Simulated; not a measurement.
# C2H4, a composed functional: a self-consistent calculation at fixed positions

Program: an electronic-structure code (development build), plane waves with its own PAW datasets. The system is an isolated atom, molecule or cluster in a periodic box.

## Input

Lengths are in Å, energies in eV and positions fractional. Keys for the starting density, mixing and convergence are left out.

```yaml
crystal:
  lattice:
    - [9.850292, 0.0, 0.0]
    - [0.0, 10.047189, 0.0]
    - [0.0, 0.0, 9.410182]
  atoms:
    - { symbol: C, position: [0.541797347, 0.543021194, 0.503673594] }
    - { symbol: C, position: [0.459844884, 0.436031181, 0.493965611] }
    - { symbol: H, position: [0.614105264, 0.545198026, 0.403942893] }
    - { symbol: H, position: [0.548663102, 0.621667716, 0.578160897] }
    - { symbol: H, position: [0.385894736, 0.437171741, 0.596057107] }
    - { symbol: H, position: [0.452077133, 0.378332284, 0.416027974] }
kpoints:
  mp_grid: { grid: [1, 1, 1], shift: [0, 0, 0] }
magnetization:
  spin_polarized: false
scf:
  occupations: { method: fermi_dirac }
hamiltonian:
  pseudopotentials: { kind: paw }
  xc:
    exchange: pbe
    correlation: pbe
    exx: { coeff: 0.337, omega: 0.215 }
basis:
  ecutwfc: 420
```

## Result

- Free energy: -564.4078 eV per cell, -94.0680 eV per atom (its zero depends on the PAW datasets)
- Valence electrons: 12
- k-points at the start of the run: 1
- Spin: not polarised

Electrons near each atom are the smooth valence density's integral over a sphere (radii in Å: C 1.06, H 0.66). The spheres may overlap, only waves up to 11 Å⁻¹ are summed, and the values aren't ionic charges.

| Atom | Electrons |
|---|---|
| C 1 | 4.48 |
| C 2 | 4.59 |
| H 3 | 0.78 |
| H 4 | 0.91 |
| H 5 | 0.75 |
| H 6 | 1.09 |

Long-wave Fourier components of the smooth valence density, as its integral over the cell times exp(-iG·r), in electrons:

| h k l | d, Å | Re | Im |
|---|---|---|---|
| 0 1 0 | 10.047 | -10.4 | -0.58 |
| 1 0 0 | 9.850 | -10.6 | 0.05 |
| 0 0 1 | 9.410 | -10.8 | -0.08 |
| 1 1 0 | 7.034 | 7.86 | 0.42 |
| 1 -1 0 | 7.034 | 10.5 | -0.62 |
| 0 1 1 | 6.868 | 9.16 | 0.62 |
| 0 1 -1 | 6.868 | 9.67 | 0.45 |
| 1 0 1 | 6.804 | 9.95 | 0.04 |
| 1 0 -1 | 6.804 | 9.31 | -0.12 |
| 1 1 1 | 5.634 | -7.23 | -0.48 |
| 1 1 -1 | 5.634 | -7.16 | -0.29 |
| 1 -1 1 | 5.634 | -10.1 | 0.51 |
| 1 -1 -1 | 5.634 | -8.89 | 0.63 |
| 0 2 0 | 5.024 | 6.55 | 0.83 |

This state isn't known to be the ground state.
